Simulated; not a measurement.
# PtNi2, a composed functional: a self-consistent calculation at fixed positions

Program: an electronic-structure code (development build), plane waves with its own PAW datasets. The cell is a known structure type with other elements put in, at an estimated volume. It was generated, and needn't be a real material.

## Input

Lengths are in Å, energies in eV and positions fractional. Keys for the starting density, mixing and convergence are left out.

```yaml
crystal:
  lattice:
    - [0.0, 2.789286, 2.789286]
    - [2.789286, 0.0, 2.789286]
    - [2.789286, 2.789286, 0.0]
  atoms:
    - { symbol: Pt, position: [0.0, 0.0, 0.0] }
    - { symbol: Ni, position: [0.25, 0.25, 0.25], spin: 2.0 }
    - { symbol: Ni, position: [0.75, 0.75, 0.75], spin: -2.0 }
kpoints:
  mp_grid: { grid: [6, 6, 6], shift: [0, 0, 0] }
magnetization:
  spin_polarized: true
scf:
  occupations: { method: fermi_dirac }
hamiltonian:
  pseudopotentials: { kind: paw }
  xc:
    exchange: pbe
    correlation: pbe
    exx: { coeff: 0.315, omega: 0.153 }
basis:
  ecutwfc: 420
```

## Result

- Free energy: -24199.7356 eV per cell, -8066.5785 eV per atom (its zero depends on the PAW datasets)
- Energy extrapolated to zero smearing: -24199.7282 eV per cell
- Valence electrons: 54
- k-points at the start of the run: 16
- Spin: collinear
- Total spin moment of the cell: about 0.0 μB

Electrons near each atom are the smooth valence density's integral over a sphere (radii in Å: Pt 1.40, Ni 1.38). The spheres may overlap, only waves up to 11 Å⁻¹ are summed, and the values aren't ionic charges. The spin moments are the program's own, from other spheres that don't overlap.

| Atom | Electrons | Spin moment, μB |
|---|---|---|
| Pt 1 | 17.42 | 0.00 |
| Ni 2 | 17.73 | 1.18 |
| Ni 3 | 17.73 | -1.18 |

Long-wave Fourier components of the smooth valence density, as its integral over the cell times exp(-iG·r), in electrons:

| h k l | d, Å | Re | Im |
|---|---|---|---|
| 0 1 0 | 3.221 | 11.5 | 0.00 |
| 1 0 0 | 3.221 | 11.5 | 0.00 |
| 1 1 1 | 3.221 | 11.5 | 0.00 |
| 0 0 1 | 3.221 | 11.5 | 0.00 |
| 0 1 1 | 2.789 | -16.0 | 0.00 |
| 1 0 1 | 2.789 | -15.9 | 0.00 |
| 1 1 0 | 2.789 | -16.0 | 0.00 |
| 1 -1 0 | 1.972 | 27.0 | 0.00 |
| 0 1 -1 | 1.972 | 27.0 | 0.00 |
| 1 0 -1 | 1.972 | 27.1 | 0.00 |
| 1 1 2 | 1.972 | 27.0 | 0.00 |
| 1 2 1 | 1.972 | 27.1 | 0.00 |
| 2 1 1 | 1.972 | 27.0 | 0.00 |
| 1 -1 1 | 1.682 | 4.41 | 0.00 |

This state isn't known to be the ground state.
